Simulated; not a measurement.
# Sr3As3Na3, a composed functional: a self-consistent calculation at fixed positions

Program: an electronic-structure code (development build), plane waves with its own PAW datasets. The cell is strained, with displaced atoms. It was generated, and needn't be a real material.

## Input

Lengths are in Å, energies in eV and positions fractional. Keys for the starting density, mixing and convergence are left out.

```yaml
crystal:
  lattice:
    - [3.970227, 6.780224, 0.009507]
    - [-4.260539, 6.947836, -0.094039]
    - [0.060641, -0.028582, 4.726019]
  atoms:
    - { symbol: Sr, position: [0.550732, 0.410504, 0.574652] }
    - { symbol: Sr, position: [0.434807, 0.968438, 0.465165] }
    - { symbol: Sr, position: [0.975878, 0.608582, 0.519878] }
    - { symbol: As, position: [0.049408, 0.926678, 0.456273] }
    - { symbol: As, position: [0.363847, 0.335667, 0.014237] }
    - { symbol: As, position: [0.652137, 0.684113, 0.970853] }
    - { symbol: Na, position: [0.2193, 0.793731, 0.992501] }
    - { symbol: Na, position: [0.756988, 0.0083, 0.950659] }
    - { symbol: Na, position: [0.003289, 0.221578, 0.935167] }
kpoints:
  mp_grid: { grid: [2, 2, 2], shift: [0, 0, 0] }
magnetization:
  spin_polarized: false
scf:
  occupations: { method: fermi_dirac, width: 0.1075 }
hamiltonian:
  pseudopotentials: { kind: paw }
  xc:
    exchange: pbe
    correlation: pbe
    exx: { coeff: 0.133, omega: 0.117 }
basis:
  ecutwfc: 420
```

## Result

The hybrid ran on the mesh above. Its free energy and density were then corrected to a 3×3×4 mesh, by adding the change that a PBE run showed between the two meshes.

- Free energy: -29673.2439 eV per cell, -3297.0271 eV per atom (its zero depends on the PAW datasets)
- Valence electrons: 102
- k-points at the start of the run: 8
- Spin: not polarised

Electrons near each atom are the smooth valence density's integral over a sphere (radii in Å: Sr 1.40, As 1.40, Na 1.40). The spheres may overlap, only waves up to 11 Å⁻¹ are summed, and the values aren't ionic charges.

| Atom | Electrons |
|---|---|
| Sr 1 | 8.05 |
| Sr 2 | 8.00 |
| Sr 3 | 8.01 |
| As 4 | 14.07 |
| As 5 | 14.02 |
| As 6 | 14.02 |
| Na 7 | 8.46 |
| Na 8 | 8.33 |
| Na 9 | 8.23 |

Long-wave Fourier components of the smooth valence density, as the integral over the cell of the density times exp(-iG·r), in electrons:

| h k l | d, Å | Re | Im |
|---|---|---|---|
| 0 1 0 | 7.185 | 6.41 | 8.95 |
| 1 0 0 | 6.928 | -1.00 | -2.93 |
| 1 1 0 | 6.859 | 6.71 | 4.28 |
| 0 0 1 | 4.725 | 15.6 | 5.94 |
| 1 -1 0 | 4.112 | 21.1 | -7.65 |
| 1 2 0 | 4.069 | 24.0 | -0.16 |
| 0 1 -1 | 3.999 | -9.93 | -2.01 |
| 1 0 1 | 3.932 | -19.3 | 2.31 |
| 2 1 0 | 3.928 | 20.7 | -11.3 |
| 1 1 -1 | 3.912 | -9.44 | -1.78 |
| 0 1 1 | 3.898 | -5.03 | -11.0 |
| 1 0 -1 | 3.876 | -5.48 | 4.72 |
| 1 1 1 | 3.870 | -4.97 | -1.62 |
| 0 2 0 | 3.593 | -3.15 | 12.9 |

This state isn't known to be the ground state.
